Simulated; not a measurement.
# Zr2Se2Si2, a composed functional: a self-consistent calculation at fixed positions

Program: an electronic-structure code (development build), plane waves with its own PAW datasets. The cell is a known structure type with other elements put in, then strained and with its atoms displaced. It was generated, and needn't be a real material.

## Input

Lengths are in Å, energies in eV and positions fractional. Keys for the starting density, mixing and convergence are left out.

```yaml
crystal:
  lattice:
    - [3.709381, 0.000748, 0.088011]
    - [0.000748, 3.775849, 0.070104]
    - [0.196423, 0.156458, 8.350921]
  atoms:
    - { symbol: Zr, position: [0.011198, 0.498639, 0.262733] }
    - { symbol: Zr, position: [0.48179, 0.987664, 0.733061] }
    - { symbol: Se, position: [0.987874, 0.507639, 0.616866] }
    - { symbol: Se, position: [0.478942, 0.007384, 0.393765] }
    - { symbol: Si, position: [0.990787, 0.014891, 0.012886] }
    - { symbol: Si, position: [0.522561, 0.515263, 0.996328] }
kpoints:
  mp_grid: { grid: [3, 3, 1], shift: [0, 0, 0] }
magnetization:
  spin_polarized: false
scf:
  occupations: { method: fermi_dirac }
hamiltonian:
  pseudopotentials: { kind: paw }
  xc:
    exchange: pbe
    correlation: pbe
    exx: { coeff: 0.255, omega: 0.302 }
basis:
  ecutwfc: 420
```

## Result

The hybrid ran on the mesh above. Its free energy and density were then corrected to a 5×5×2 mesh, by adding the change that a PBE run showed between the two meshes.

- Free energy: -20592.5044 eV per cell, -3432.0841 eV per atom (its zero depends on the PAW datasets)
- Valence electrons: 64
- k-points at the start of the run: 5
- Spin: not polarised

Electrons near each atom are the smooth valence density's integral over a sphere (radii in Å: Zr 1.40, Se 1.40, Si 1.40). The spheres may overlap, only waves up to 11 Å⁻¹ are summed, and the values aren't ionic charges.

| Atom | Electrons |
|---|---|
| Zr 1 | 9.89 |
| Zr 2 | 9.89 |
| Se 3 | 15.19 |
| Se 4 | 15.18 |
| Si 5 | 3.37 |
| Si 6 | 3.37 |

Long-wave Fourier components of the smooth valence density, as the integral over the cell of the density times exp(-iG·r), in electrons:

| h k l | d, Å | Re | Im |
|---|---|---|---|
| 0 0 1 | 8.340 | -18.2 | 0.54 |
| 0 0 2 | 4.170 | -7.19 | -0.94 |
| 0 1 0 | 3.774 | -0.03 | 0.55 |
| 1 0 0 | 3.706 | 0.12 | -1.69 |
| 0 1 1 | 3.487 | -2.05 | -1.89 |
| 1 0 1 | 3.448 | -0.64 | 2.54 |
| 0 1 -1 | 3.391 | 0.63 | 2.00 |
| 1 0 -1 | 3.329 | 1.89 | -0.86 |
| 0 1 2 | 2.852 | 2.50 | 18.1 |
| 1 0 2 | 2.837 | 0.66 | -17.9 |
| 0 0 3 | 2.780 | 14.7 | -1.08 |
| 0 1 -2 | 2.748 | 0.38 | -18.5 |
| 1 0 -2 | 2.707 | -3.42 | 19.0 |
| 1 -1 0 | 2.646 | -28.3 | -2.71 |

This state isn't known to be the ground state.
